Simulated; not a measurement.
# Ge2BLi4, PBE: a self-consistent calculation at fixed positions

Program: an electronic-structure code (development build), plane waves with its own PAW datasets. The cell is strained, with displaced atoms. It was generated, and needn't be a real material.

## Input

Lengths are in Å, energies in eV and positions fractional. Keys for the starting density, mixing and convergence are left out.

```yaml
crystal:
  lattice:
    - [4.288715, -0.000297, 0.000272]
    - [-2.144615, 3.735684, -0.001863]
    - [-2.144071, 1.242596, 5.860716]
  atoms:
    - { symbol: Ge, position: [0.402755, 0.593586, 0.218485] }
    - { symbol: Ge, position: [0.265567, 0.725742, 0.800543] }
    - { symbol: B, position: [0.122505, 0.896016, 0.366646] }
    - { symbol: Li, position: [0.840085, 0.169293, 0.508142] }
    - { symbol: Li, position: [0.704907, 0.294606, 0.106792] }
    - { symbol: Li, position: [0.007486, 0.003067, 0.99267] }
    - { symbol: Li, position: [0.540321, 0.462883, 0.614145] }
kpoints:
  mp_grid: { grid: [5, 5, 3], shift: [0.5, 0.0, 0.5] }
magnetization:
  spin_polarized: false
scf:
  occupations: { method: fermi_dirac }
  lower_state_search: "off"
hamiltonian:
  pseudopotentials: { kind: paw }
  xc: pbe
basis:
  ecutwfc: 420
```

## Result

- Free energy: -9563.6253 eV per cell, -1366.2322 eV per atom (its zero depends on the PAW datasets)
- Energy extrapolated to zero smearing: -9563.5798 eV per cell
- Valence electrons: 43
- k-points at the start of the run: 38
- Spin: not polarised

Electrons near each atom are the smooth valence density's integral over a sphere (radii in Å: Ge 1.40, B 1.15, Li 1.40). The spheres may overlap, only waves up to 11 Å⁻¹ are summed, and the values aren't ionic charges.

| Atom | Electrons |
|---|---|
| Ge 1 | 13.02 |
| Ge 2 | 12.97 |
| B 3 | 2.27 |
| Li 4 | 2.75 |
| Li 5 | 2.94 |
| Li 6 | 2.99 |
| Li 7 | 2.96 |

Long-wave Fourier components of the smooth valence density, as its integral over the cell times exp(-iG·r), in electrons:

| h k l | d, Å | Re | Im |
|---|---|---|---|
| 0 0 1 | 5.861 | 4.82 | -1.77 |
| 0 1 0 | 3.655 | -8.63 | 13.3 |
| 1 -1 -1 | 3.639 | -8.14 | 13.5 |
| 1 0 0 | 3.639 | -7.93 | -13.9 |
| 0 1 1 | 3.437 | -5.15 | 9.43 |
| 1 -1 0 | 3.426 | -4.89 | 10.3 |
| 1 0 -1 | 3.426 | -4.69 | -10.0 |
| 0 0 2 | 2.931 | -12.4 | -0.29 |
| 0 1 -1 | 2.848 | 3.13 | -0.91 |
| 1 0 1 | 2.839 | 3.04 | 1.29 |
| 1 -1 -2 | 2.839 | 3.42 | -2.22 |
| 0 1 2 | 2.559 | 3.95 | -8.49 |
| 1 -1 1 | 2.556 | 3.26 | -8.10 |
| 1 0 -2 | 2.556 | 3.45 | 8.38 |

This state isn't known to be the ground state.
